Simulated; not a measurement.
# La2Si2Al4Co4, PBE: a self-consistent calculation at fixed positions

Program: an electronic-structure code (development build), plane waves with its own PAW datasets. The cell is disordered. It was generated, and needn't be a real material.

## Input

Lengths are in Å, energies in eV and positions fractional. Keys for the starting density, mixing and convergence are left out.

```yaml
crystal:
  lattice:
    - [6.393035, -0.64789, 0.933253]
    - [-0.164553, 5.952482, -0.390578]
    - [0.941821, -0.216457, 6.104354]
  atoms:
    - { symbol: La, position: [0.280656, 0.043979, 0.207326] }
    - { symbol: La, position: [0.573763, 0.548139, 0.336683] }
    - { symbol: Si, position: [0.340189, 0.373434, 0.778188] }
    - { symbol: Si, position: [0.937024, 0.543704, 0.920848] }
    - { symbol: Al, position: [0.970752, 0.707802, 0.572136] }
    - { symbol: Al, position: [0.975242, 0.163768, 0.761959] }
    - { symbol: Al, position: [0.908175, 0.311047, 0.435185] }
    - { symbol: Al, position: [0.701226, 0.966208, 0.58951] }
    - { symbol: Co, position: [0.843493, 0.961647, 0.117765] }
    - { symbol: Co, position: [0.180097, 0.540351, 0.153172] }
    - { symbol: Co, position: [0.302763, 0.966069, 0.692398] }
    - { symbol: Co, position: [0.554461, 0.703277, 0.896137] }
kpoints:
  mp_grid: { grid: [3, 3, 3], shift: [0.5, 0.0, 0.5] }
magnetization:
  spin_polarized: false
scf:
  occupations: { method: fermi_dirac }
  lower_state_search: "off"
hamiltonian:
  pseudopotentials: { kind: paw }
  xc: pbe
basis:
  ecutwfc: 420
```

## Result

- Free energy: -36424.3099 eV per cell, -3035.3592 eV per atom (its zero depends on the PAW datasets)
- Energy extrapolated to zero smearing: -36424.1001 eV per cell
- Valence electrons: 110
- k-points at the start of the run: 14
- Spin: not polarised

Electrons near each atom are the smooth valence density's integral over a sphere (radii in Å: La 1.40, Si 1.40, Al 1.40, Co 1.39). The spheres may overlap, only waves up to 11 Å⁻¹ are summed, and the values aren't ionic charges.

| Atom | Electrons |
|---|---|
| La 1 | 8.27 |
| La 2 | 8.34 |
| Si 3 | 3.32 |
| Si 4 | 3.37 |
| Al 5 | 2.32 |
| Al 6 | 2.49 |
| Al 7 | 2.40 |
| Al 8 | 2.43 |
| Co 9 | 16.37 |
| Co 10 | 16.70 |
| Co 11 | 16.54 |
| Co 12 | 16.52 |

Long-wave Fourier components of the smooth valence density, as its integral over the cell times exp(-iG·r), in electrons:

| h k l | d, Å | Re | Im |
|---|---|---|---|
| 1 0 0 | 6.165 | -7.24 | -12.7 |
| 0 1 0 | 5.899 | 7.75 | 23.7 |
| 0 0 1 | 5.891 | 23.1 | -6.71 |
| 1 0 1 | 5.038 | 7.06 | -11.0 |
| 1 -1 0 | 4.520 | 9.32 | 14.2 |
| 0 1 -1 | 4.316 | 1.18 | 1.96 |
| 1 -1 1 | 4.146 | 21.7 | 19.3 |
| 1 1 0 | 4.044 | -1.11 | -8.94 |
| 0 1 1 | 4.035 | -8.34 | 23.8 |
| 1 0 -1 | 3.757 | -1.98 | 22.0 |
| 1 1 1 | 3.578 | 29.8 | 6.30 |
| 1 -1 -1 | 3.205 | -4.42 | 27.0 |
| 1 1 -1 | 3.134 | -31.6 | 14.9 |
| 2 0 1 | 3.122 | -4.20 | 5.27 |

This state isn't known to be the ground state.
